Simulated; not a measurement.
# Mg2C2O6, LDA: a self-consistent calculation at fixed positions

Program: an electronic-structure code (development build), plane waves with its own PAW datasets. The cell is a slab in vacuum. It was generated, and needn't be a real material.

## Input

Lengths are in Å, energies in eV and positions fractional. Keys for the starting density, mixing and convergence are left out.

```yaml
crystal:
  lattice:
    - [4.528751, 0.0, 0.0]
    - [-2.296928, -5.013023, 0.0]
    - [0.0, 0.0, 19.08240397]
  atoms:
    - { symbol: Mg, position: [0.824057, 0.081985, 0.47279174] }
    - { symbol: Mg, position: [0.134802, 0.678858, 0.57200086] }
    - { symbol: C, position: [0.182125, 0.75582, 0.42425255] }
    - { symbol: C, position: [0.505404, 0.3642, 0.52538231] }
    - { symbol: O, position: [0.491434, 0.765076, 0.42479992] }
    - { symbol: O, position: [0.121565, 0.812546, 0.48009487] }
    - { symbol: O, position: [0.666008, 0.921753, 0.56767302] }
    - { symbol: O, position: [0.240643, 0.378961, 0.51329796] }
    - { symbol: O, position: [0.644362, 0.333981, 0.47615614] }
    - { symbol: O, position: [0.681136, 0.400786, 0.57574745] }
kpoints:
  mp_grid: { grid: [5, 4, 1], shift: [0.5, 0.5, 0.0] }
magnetization:
  spin_polarized: false
scf:
  occupations: { method: fermi_dirac }
hamiltonian:
  pseudopotentials: { kind: paw }
  xc: lda
basis:
  ecutwfc: 420
```

## Result

- Free energy: -7615.1255 eV per cell, -761.5126 eV per atom (its zero depends on the PAW datasets)
- Energy extrapolated to zero smearing: -7615.0140 eV per cell
- Valence electrons: 64
- k-points at the start of the run: 10
- Spin: not polarised

Electrons near each atom are the smooth valence density's integral over a sphere (radii in Å: Mg 1.40, C 1.06, O 0.95). The spheres may overlap, only waves up to 11 Å⁻¹ are summed, and the values aren't ionic charges.

| Atom | Electrons |
|---|---|
| Mg 1 | 9.74 |
| Mg 2 | 9.31 |
| C 3 | 5.15 |
| C 4 | 6.91 |
| O 5 | 5.74 |
| O 6 | 6.10 |
| O 7 | 5.43 |
| O 8 | 6.01 |
| O 9 | 6.17 |
| O 10 | 6.05 |

Long-wave Fourier components of the smooth valence density, as its integral over the cell times exp(-iG·r), in electrons:

| h k l | d, Å | Re | Im |
|---|---|---|---|
| 0 0 1 | 19.082 | -59.7 | 2.77 |
| 0 0 2 | 9.541 | 48.1 | -4.65 |
| 0 0 3 | 6.361 | -32.3 | 4.98 |
| 0 1 0 | 5.013 | -1.92 | 5.52 |
| 0 1 1 | 4.848 | 2.58 | -7.52 |
| 0 1 -1 | 4.848 | 0.59 | -0.56 |
| 0 0 4 | 4.771 | 16.0 | -3.46 |
| 0 1 2 | 4.438 | -2.17 | 6.39 |
| 0 1 -2 | 4.438 | 0.73 | -6.29 |
| 1 -1 0 | 4.137 | -11.1 | 2.15 |
| 1 0 0 | 4.117 | -2.17 | 3.40 |
| 1 -1 1 | 4.043 | 12.6 | -3.24 |
| 1 -1 -1 | 4.043 | 7.03 | -0.85 |
| 1 0 1 | 4.024 | 0.66 | -2.17 |

This state isn't known to be the ground state.
